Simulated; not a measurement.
# Ni5Si2S7, PBE: a self-consistent calculation at fixed positions

Program: an electronic-structure code (development build), plane waves with its own PAW datasets. The cell is a known structure type with other elements put in, then strained and with its atoms displaced. It was generated, and needn't be a real material.

## Input

Lengths are in Å, energies in eV and positions fractional. Keys for the starting density, mixing and convergence are left out.

```yaml
crystal:
  lattice:
    - [0.010405, 5.176923, -0.00096]
    - [5.634237, -2.57715, -0.01288]
    - [1.227367, 0.003882, -7.820873]
  atoms:
    - { symbol: Ni, position: [0.721784, 0.411939, 0.849957] }
    - { symbol: Ni, position: [0.275347, 0.573149, 0.142731] }
    - { symbol: Ni, position: [0.996828, 0.997851, 0.012837] }
    - { symbol: Ni, position: [0.134908, 0.264821, 0.576351] }
    - { symbol: Ni, position: [0.849431, 0.708414, 0.437796] }
    - { symbol: Si, position: [0.433296, 0.855525, 0.72107] }
    - { symbol: Si, position: [0.579108, 0.149568, 0.297783] }
    - { symbol: S, position: [0.072342, 0.564834, 0.653852] }
    - { symbol: S, position: [0.468445, 0.436926, 0.343656] }
    - { symbol: S, position: [0.334019, 0.111283, 0.777805] }
    - { symbol: S, position: [0.211444, 0.883085, 0.219761] }
    - { symbol: S, position: [0.59437, 0.730537, 0.919059] }
    - { symbol: S, position: [0.866428, 0.285238, 0.081167] }
    - { symbol: S, position: [0.726505, 0.019891, 0.49945] }
kpoints:
  mp_grid: { grid: [4, 3, 3], shift: [0.0, 0.5, 0.0] }
magnetization:
  spin_polarized: false
scf:
  occupations: { method: fermi_dirac, width: 0.1069 }
  lower_state_search: "off"
hamiltonian:
  pseudopotentials: { kind: paw }
  xc: pbe
basis:
  ecutwfc: 420
```

## Result

- Free energy: -36788.5566 eV per cell, -2627.7540 eV per atom (its zero depends on the PAW datasets)
- Energy extrapolated to zero smearing: -36788.3111 eV per cell
- Valence electrons: 140
- k-points at the start of the run: 19
- Spin: not polarised

Electrons near each atom are the smooth valence density's integral over a sphere (radii in Å: Ni 1.38, Si 1.40, S 1.32). The spheres may overlap, only waves up to 11 Å⁻¹ are summed, and the values aren't ionic charges.

| Atom | Electrons |
|---|---|
| Ni 1 | 17.88 |
| Ni 2 | 17.99 |
| Ni 3 | 17.77 |
| Ni 4 | 17.96 |
| Ni 5 | 17.65 |
| Si 6 | 4.60 |
| Si 7 | 4.41 |
| S 8 | 5.67 |
| S 9 | 5.66 |
| S 10 | 5.75 |
| S 11 | 5.65 |
| S 12 | 5.69 |
| S 13 | 5.69 |
| S 14 | 5.84 |

Long-wave Fourier components of the smooth valence density, as its integral over the cell times exp(-iG·r), in electrons:

| h k l | d, Å | Re | Im |
|---|---|---|---|
| 0 0 1 | 7.818 | 5.22 | 0.52 |
| 0 1 0 | 5.569 | -13.4 | -1.99 |
| 0 1 1 | 4.916 | 24.2 | 0.67 |
| 1 0 0 | 4.702 | 23.4 | 0.56 |
| 1 -1 0 | 4.688 | 18.7 | 0.61 |
| 0 1 -1 | 4.232 | -16.8 | 0.12 |
| 1 0 1 | 4.154 | -15.9 | -1.01 |
| 1 -1 -1 | 4.143 | -18.9 | 3.70 |
| 1 0 -1 | 3.915 | 7.18 | -0.95 |
| 0 0 2 | 3.909 | 21.0 | -4.24 |
| 1 -1 1 | 3.908 | 2.64 | -0.54 |
| 0 1 2 | 3.466 | 7.54 | -0.22 |
| 1 0 2 | 3.110 | -15.7 | -2.38 |
| 1 -1 -2 | 3.104 | -12.2 | 4.30 |

This state isn't known to be the ground state.
